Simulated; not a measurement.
# Co2Ni4S8, PBE: a self-consistent calculation at fixed positions

Program: an electronic-structure code (development build), plane waves with its own PAW datasets. The cell is a known structure type with other elements put in, at an estimated volume. It was generated, and needn't be a real material.

## Input

Lengths are in Å, energies in eV and positions fractional. Keys for the starting density, mixing and convergence are left out.

```yaml
crystal:
  lattice:
    - [0.0, 4.85750938, 4.85750938]
    - [4.85750938, 0.0, 4.85750938]
    - [4.85750938, 4.85750938, 0.0]
  atoms:
    - { symbol: Co, position: [0.0, 0.0, 0.0], spin: 3.0 }
    - { symbol: Co, position: [0.25, 0.25, 0.25], spin: 3.0 }
    - { symbol: Ni, position: [0.625, 0.625, 0.625], spin: 2.0 }
    - { symbol: Ni, position: [0.125, 0.625, 0.625], spin: 2.0 }
    - { symbol: Ni, position: [0.625, 0.625, 0.125], spin: 2.0 }
    - { symbol: Ni, position: [0.625, 0.125, 0.625], spin: 2.0 }
    - { symbol: S, position: [0.3821, 0.3821, 0.3821] }
    - { symbol: S, position: [0.3963, 0.8679, 0.8679] }
    - { symbol: S, position: [0.3821, 0.3821, 0.8537] }
    - { symbol: S, position: [0.8679, 0.3963, 0.8679] }
    - { symbol: S, position: [0.8537, 0.3821, 0.3821] }
    - { symbol: S, position: [0.8679, 0.8679, 0.8679] }
    - { symbol: S, position: [0.3821, 0.8537, 0.3821] }
    - { symbol: S, position: [0.8679, 0.8679, 0.3963] }
kpoints:
  mp_grid: { grid: [3, 3, 3], shift: [0.0, 0.0, 0.0] }
magnetization:
  spin_polarized: true
scf:
  occupations: { method: fermi_dirac }
hamiltonian:
  pseudopotentials: { kind: paw }
  xc: pbe
total_charge: -1
basis:
  ecutwfc: 420
```

## Result

- Free energy: -40823.0526 eV per cell, -2915.9323 eV per atom (its zero depends on the PAW datasets)
- Energy extrapolated to zero smearing: -40822.9291 eV per cell
- Valence electrons: 155
- k-points at the start of the run: 4
- Spin: collinear
- Total spin moment of the cell: about 0.7 μB

Electrons near each atom are the smooth valence density's integral over a sphere (radii in Å: Co 1.39, Ni 1.38, S 1.32). The spheres may overlap, only waves up to 11 Å⁻¹ are summed, and the values aren't ionic charges. The spin moments are the program's own, from other spheres that don't overlap.

| Atom | Electrons | Spin moment, μB |
|---|---|---|
| Co 1 | 16.91 | 1.08 |
| Co 2 | 16.91 | 1.08 |
| Ni 3 | 17.82 | -0.37 |
| Ni 4 | 17.82 | -0.37 |
| Ni 5 | 17.82 | -0.37 |
| Ni 6 | 17.82 | -0.37 |
| S 7 | 5.42 | -0.01 |
| S 8 | 5.42 | -0.01 |
| S 9 | 5.42 | -0.01 |
| S 10 | 5.42 | -0.01 |
| S 11 | 5.42 | -0.01 |
| S 12 | 5.42 | -0.01 |
| S 13 | 5.42 | -0.01 |
| S 14 | 5.42 | -0.01 |

Long-wave Fourier components of the smooth valence density, as its integral over the cell times exp(-iG·r), in electrons:

| h k l | d, Å | Re | Im |
|---|---|---|---|
| 0 0 1 | 5.609 | -9.57 | 9.57 |
| 0 1 0 | 5.609 | -9.57 | 9.57 |
| 1 0 0 | 5.609 | -9.57 | 9.57 |
| 1 1 1 | 5.609 | -9.57 | -9.57 |
| 0 1 -1 | 3.435 | 26.8 | 0.00 |
| 1 0 -1 | 3.435 | 26.8 | 0.00 |
| 1 1 2 | 3.435 | 26.8 | 0.00 |
| 1 2 1 | 3.435 | 26.8 | 0.00 |
| 1 -1 0 | 3.435 | 26.8 | 0.00 |
| 2 1 1 | 3.435 | 26.8 | 0.00 |
| 0 1 2 | 2.929 | 31.1 | 31.1 |
| 0 2 1 | 2.929 | 31.1 | 31.1 |
| 1 0 2 | 2.929 | 31.1 | 31.1 |
| 1 1 -1 | 2.929 | 31.1 | -31.1 |

This state isn't known to be the ground state.
